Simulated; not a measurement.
# Se6Tl6B2, a composed functional: a self-consistent calculation at fixed positions

Program: an electronic-structure code (development build), plane waves with its own PAW datasets. The cell is a slab in vacuum. It was generated, and needn't be a real material.

## Input

Lengths are in Å, energies in eV and positions fractional. Keys for the starting density, mixing and convergence are left out.

```yaml
crystal:
  lattice:
    - [7.117357, 0.0, 0.0]
    - [-0.668532, 11.943574, 0.0]
    - [0.0, 0.0, 20.98892469]
  atoms:
    - { symbol: Se, position: [0.442138, 0.768398, 0.41141766] }
    - { symbol: Se, position: [0.53634, 0.304362, 0.44699465] }
    - { symbol: Se, position: [0.117228, 0.020512, 0.50264087] }
    - { symbol: Se, position: [0.799366, 0.520789, 0.50686551] }
    - { symbol: Se, position: [0.760557, 0.246668, 0.58446665] }
    - { symbol: Se, position: [0.100106, 0.769013, 0.58659889] }
    - { symbol: Tl, position: [0.292768, 0.540125, 0.49444248] }
    - { symbol: Tl, position: [0.640499, 0.06444, 0.50762502] }
    - { symbol: Tl, position: [0.629377, 0.753449, 0.59502451] }
    - { symbol: Tl, position: [0.244008, 0.254341, 0.58159357] }
    - { symbol: Tl, position: [0.96126, 0.787942, 0.441185] }
    - { symbol: Tl, position: [0.016726, 0.283859, 0.40497549] }
    - { symbol: B, position: [0.182821, 0.929886, 0.58148711] }
    - { symbol: B, position: [0.686503, 0.369887, 0.51498981] }
kpoints:
  mp_grid: { grid: [3, 2, 1], shift: [0.5, 0.0, 0.0] }
magnetization:
  spin_polarized: false
scf:
  occupations: { method: fermi_dirac, width: 0.0162 }
  lower_state_search: "off"
hamiltonian:
  pseudopotentials: { kind: paw }
  xc: { exchange: r2scan, correlation: pbesol }
efield:
  axis: 3
  dipole_correction: true
  amplitude: -0.264
basis:
  ecutwfc: 500
```

## Result

- Free energy: -102054.4074 eV per cell, -7289.6005 eV per atom (its zero depends on the PAW datasets)
- Energy extrapolated to zero smearing: -102054.4057 eV per cell
- Valence electrons: 180
- k-points at the start of the run: 4
- Spin: not polarised

Electrons near each atom are the smooth valence density's integral over a sphere (radii in Å: Se 1.40, Tl 1.40, B 1.15). The spheres may overlap, only waves up to 11 Å⁻¹ are summed, and the values aren't ionic charges.

| Atom | Electrons |
|---|---|
| Se 1 | 14.72 |
| Se 2 | 15.15 |
| Se 3 | 15.00 |
| Se 4 | 15.12 |
| Se 5 | 15.04 |
| Se 6 | 15.04 |
| Tl 7 | 11.11 |
| Tl 8 | 11.17 |
| Tl 9 | 11.08 |
| Tl 10 | 11.10 |
| Tl 11 | 11.09 |
| Tl 12 | 11.07 |
| B 13 | 2.47 |
| B 14 | 2.85 |

Long-wave Fourier components of the smooth valence density, as the integral over the cell of the density times exp(-iG·r), in electrons:

| h k l | d, Å | Re | Im |
|---|---|---|---|
| 0 0 1 | 20.989 | -163 | 7.29 |
| 0 1 0 | 11.944 | -1.00 | -1.74 |
| 0 0 2 | 10.495 | 117 | -11.2 |
| 0 1 1 | 10.381 | 1.54 | 6.67 |
| 0 1 -1 | 10.381 | 1.15 | -0.99 |
| 0 1 2 | 7.883 | -3.34 | -12.0 |
| 0 1 -2 | 7.883 | -1.10 | 0.96 |
| 1 0 0 | 7.106 | 4.37 | 4.78 |
| 0 0 3 | 6.996 | -60.4 | 9.86 |
| 1 0 1 | 6.731 | -7.75 | 0.61 |
| 1 0 -1 | 6.731 | -0.13 | -10.4 |
| 1 -1 0 | 6.263 | -5.78 | -15.0 |
| 0 1 3 | 6.037 | 6.03 | 15.7 |
| 0 1 -3 | 6.037 | 0.38 | 1.01 |

This state isn't known to be the ground state.
